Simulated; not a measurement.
# S2SnNi3, revPBE: a self-consistent calculation at fixed positions

Program: an electronic-structure code (development build), plane waves with its own PAW datasets. The cell is a crystal's, with a point defect. It was generated, and needn't be a real material.

## Input

Lengths are in Å, energies in eV and positions fractional. Keys for the starting density, mixing and convergence are left out.

```yaml
crystal:
  lattice:
    - [5.455946, -0.087443, -0.161765]
    - [2.595465, 4.735017, 0.083875]
    - [2.513441, 1.681764, 4.485737]
  atoms:
    - { symbol: S, position: [0.223891, 0.257532, 0.151246] }
    - { symbol: S, position: [0.786117, 0.79701, 0.767533] }
    - { symbol: Sn, position: [0.994899, 0.032484, 0.98036] }
    - { symbol: Ni, position: [0.990428, 0.490252, 0.519552] }
    - { symbol: Ni, position: [0.47036, 0.972291, 0.516902] }
    - { symbol: Ni, position: [0.495584, 0.49721, 0.996089] }
kpoints:
  mp_grid: { grid: [4, 4, 4], shift: [0.5, 0.0, 0.5] }
magnetization:
  spin_polarized: false
scf:
  occupations: { method: fermi_dirac, width: 0.0215 }
  lower_state_search: "off"
hamiltonian:
  pseudopotentials: { kind: paw }
  xc: revpbe
basis:
  ecutwfc: 420
```

## Result

- Free energy: -25369.5220 eV per cell, -4228.2537 eV per atom (its zero depends on the PAW datasets)
- Energy extrapolated to zero smearing: -25369.5174 eV per cell
- Valence electrons: 80
- k-points at the start of the run: 32
- Spin: not polarised

Electrons near each atom are the smooth valence density's integral over a sphere (radii in Å: S 1.32, Sn 1.40, Ni 1.38). The spheres may overlap, only waves up to 11 Å⁻¹ are summed, and the values aren't ionic charges.

| Atom | Electrons |
|---|---|
| S 1 | 5.49 |
| S 2 | 5.39 |
| Sn 3 | 12.17 |
| Ni 4 | 17.55 |
| Ni 5 | 17.57 |
| Ni 6 | 17.81 |

Long-wave Fourier components of the smooth valence density, as its integral over the cell times exp(-iG·r), in electrons:

| h k l | d, Å | Re | Im |
|---|---|---|---|
| 1 0 0 | 4.665 | -3.22 | -2.13 |
| 0 0 1 | 4.498 | -2.18 | 6.07 |
| 0 1 0 | 4.412 | -4.61 | -0.85 |
| 1 1 1 | 4.359 | 51.4 | 4.20 |
| 0 1 1 | 4.013 | -11.9 | -3.96 |
| 1 1 0 | 3.873 | -11.1 | -6.74 |
| 1 0 1 | 3.763 | -11.2 | 1.50 |
| 1 0 -1 | 2.885 | -1.42 | -0.70 |
| 1 -1 0 | 2.795 | -1.32 | 2.37 |
| 2 1 1 | 2.721 | -1.37 | -6.10 |
| 1 2 1 | 2.698 | -3.81 | 1.18 |
| 1 1 2 | 2.697 | -3.24 | 2.28 |
| 0 1 -1 | 2.677 | -2.08 | -5.07 |
| 1 -1 -1 | 2.474 | 44.1 | 3.43 |

This state isn't known to be the ground state.
